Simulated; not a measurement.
# SrF6Cr, PBE +U: a self-consistent calculation at fixed positions

Program: an electronic-structure code (development build), plane waves with its own PAW datasets. The cell is strained, with displaced atoms. It was generated, and needn't be a real material.

## Input

Lengths are in Å, energies in eV and positions fractional. Keys for the starting density, mixing and convergence are left out.

```yaml
crystal:
  lattice:
    - [3.697193, 2.065063, 2.191342]
    - [-3.828205, 2.117481, 2.34788]
    - [-0.02011, -4.172769, 2.260843]
  atoms:
    - { symbol: Sr, position: [0.508645, 0.523089, 0.522241] }
    - { symbol: F, position: [0.261695, 0.879223, 0.258169] }
    - { symbol: F, position: [0.26145, 0.254009, 0.898232] }
    - { symbol: F, position: [0.878804, 0.264862, 0.27034] }
    - { symbol: F, position: [0.738626, 0.121623, 0.738916] }
    - { symbol: F, position: [0.113528, 0.722898, 0.736474] }
    - { symbol: F, position: [0.762123, 0.760382, 0.115614] }
    - { symbol: Cr, position: [0.014659, 0.998132, 0.976098] }
kpoints:
  mp_grid: { grid: [4, 4, 4], shift: [0.0, 0.0, 0.0] }
magnetization:
  spin_polarized: true
scf:
  occupations: { method: fermi_dirac }
hamiltonian:
  pseudopotentials: { kind: paw }
  xc: pbe
  hubbard:
    projectors: all-electron-ortho-atomic
    sites: [{ species: Cr, l: d, u_eff: 2.15 }]
basis:
  ecutwfc: 420
```

## Result

- Free energy: -11776.6801 eV per cell, -1472.0850 eV per atom (its zero depends on the PAW datasets)
- Energy extrapolated to zero smearing: -11776.6760 eV per cell
- Valence electrons: 66
- k-points at the start of the run: 36
- Spin: collinear
- Total spin moment of the cell: about 2.0 μB

Electrons near each atom are the smooth valence density's integral over a sphere (radii in Å: Sr 1.40, F 0.96, Cr 1.40). The spheres may overlap, only waves up to 11 Å⁻¹ are summed, and the values aren't ionic charges. The spin moments are the program's own, from other spheres that don't overlap.

| Atom | Electrons | Spin moment, μB |
|---|---|---|
| Sr 1 | 7.89 | 0.00 |
| F 2 | 6.71 | 0.00 |
| F 3 | 6.78 | 0.01 |
| F 4 | 6.67 | -0.02 |
| F 5 | 6.71 | 0.01 |
| F 6 | 6.73 | 0.02 |
| F 7 | 6.73 | 0.00 |
| Cr 8 | 15.33 | 1.50 |

Eigenvalues of the Hubbard occupation matrices (spin up; spin down):

- Cr 8 3d: 0.31 0.34 0.36 0.96 0.97; 0.14 0.16 0.21 0.28 0.31

Long-wave Fourier components of the smooth valence density, as its integral over the cell times exp(-iG·r), in electrons:

| h k l | d, Å | Re | Im |
|---|---|---|---|
| 0 1 0 | 4.785 | 12.5 | 1.02 |
| 0 0 1 | 4.600 | 12.1 | 2.08 |
| 1 0 0 | 4.582 | 13.1 | -0.35 |
| 1 -1 0 | 3.760 | 9.68 | -0.74 |
| 0 1 -1 | 3.673 | 11.5 | -0.56 |
| 1 0 -1 | 3.629 | 10.8 | -2.18 |
| 0 1 1 | 3.047 | 17.0 | -0.58 |
| 1 1 0 | 2.990 | 15.9 | -0.03 |
| 1 0 1 | 2.964 | 15.9 | -1.22 |
| 1 -1 -1 | 2.938 | 14.2 | -3.34 |
| 1 -1 1 | 2.885 | 13.9 | -0.29 |
| 1 1 -1 | 2.847 | 11.7 | -0.55 |
| 0 2 0 | 2.393 | -6.98 | -0.65 |
| 1 -2 0 | 2.349 | -9.54 | -1.43 |

This state isn't known to be the ground state.
